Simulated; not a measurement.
# NH3, PBE: a self-consistent calculation at fixed positions

Program: an electronic-structure code (development build), plane waves with its own PAW datasets. The system is an isolated atom, molecule or cluster in a periodic box.

## Input

Lengths are in Å, energies in eV and positions fractional. Keys for the starting density, mixing and convergence are left out.

```yaml
crystal:
  lattice:
    - [8.709277, 0.0, 0.0]
    - [0.0, 8.648857, 0.0]
    - [0.0, 0.0, 7.789885]
  atoms:
    - { symbol: "N", position: [0.510753609, 0.492779433, 0.461612323] }
    - { symbol: H, position: [0.55107423, 0.415766736, 0.538387677] }
    - { symbol: H, position: [0.587117623, 0.584233264, 0.469745827] }
    - { symbol: H, position: [0.412882377, 0.537518005, 0.514259661] }
kpoints:
  mp_grid: { grid: [1, 1, 1], shift: [0.0, 0.0, 0.0] }
magnetization:
  spin_polarized: false
scf:
  occupations: { method: fixed }
  lower_state_search: "off"
hamiltonian:
  pseudopotentials: { kind: paw }
  xc: pbe
basis:
  ecutwfc: 420
```

## Result

- Free energy: -432.5411 eV per cell, -108.1353 eV per atom (its zero depends on the PAW datasets)
- Valence electrons: 8
- k-points at the start of the run: 1
- Spin: not polarised

Electrons near each atom are the smooth valence density's integral over a sphere (radii in Å: N 1.02, H 0.66). The spheres may overlap, only waves up to 11 Å⁻¹ are summed, and the values aren't ionic charges.

| Atom | Electrons |
|---|---|
| N 1 | 5.47 |
| H 2 | 1.08 |
| H 3 | 0.93 |
| H 4 | 0.96 |

Long-wave Fourier components of the smooth valence density, as its integral over the cell times exp(-iG·r), in electrons:

| h k l | d, Å | Re | Im |
|---|---|---|---|
| 1 0 0 | 8.709 | -7.32 | 0.59 |
| 0 1 0 | 8.649 | -7.35 | -0.07 |
| 0 0 1 | 7.790 | -7.21 | -1.19 |
| 1 1 0 | 6.137 | 6.76 | -0.38 |
| 1 -1 0 | 6.137 | 6.73 | -0.62 |
| 1 0 1 | 5.806 | 6.73 | 0.58 |
| 1 0 -1 | 5.806 | 6.50 | -1.64 |
| 0 1 1 | 5.788 | 6.67 | 1.17 |
| 0 1 -1 | 5.788 | 6.60 | -1.07 |
| 1 1 1 | 4.821 | -6.25 | -0.64 |
| 1 1 -1 | 4.821 | -5.98 | 1.35 |
| 1 -1 1 | 4.821 | -6.17 | -0.57 |
| 1 -1 -1 | 4.821 | -6.01 | 1.64 |
| 2 0 0 | 4.355 | 5.65 | -0.99 |

This state isn't known to be the ground state.
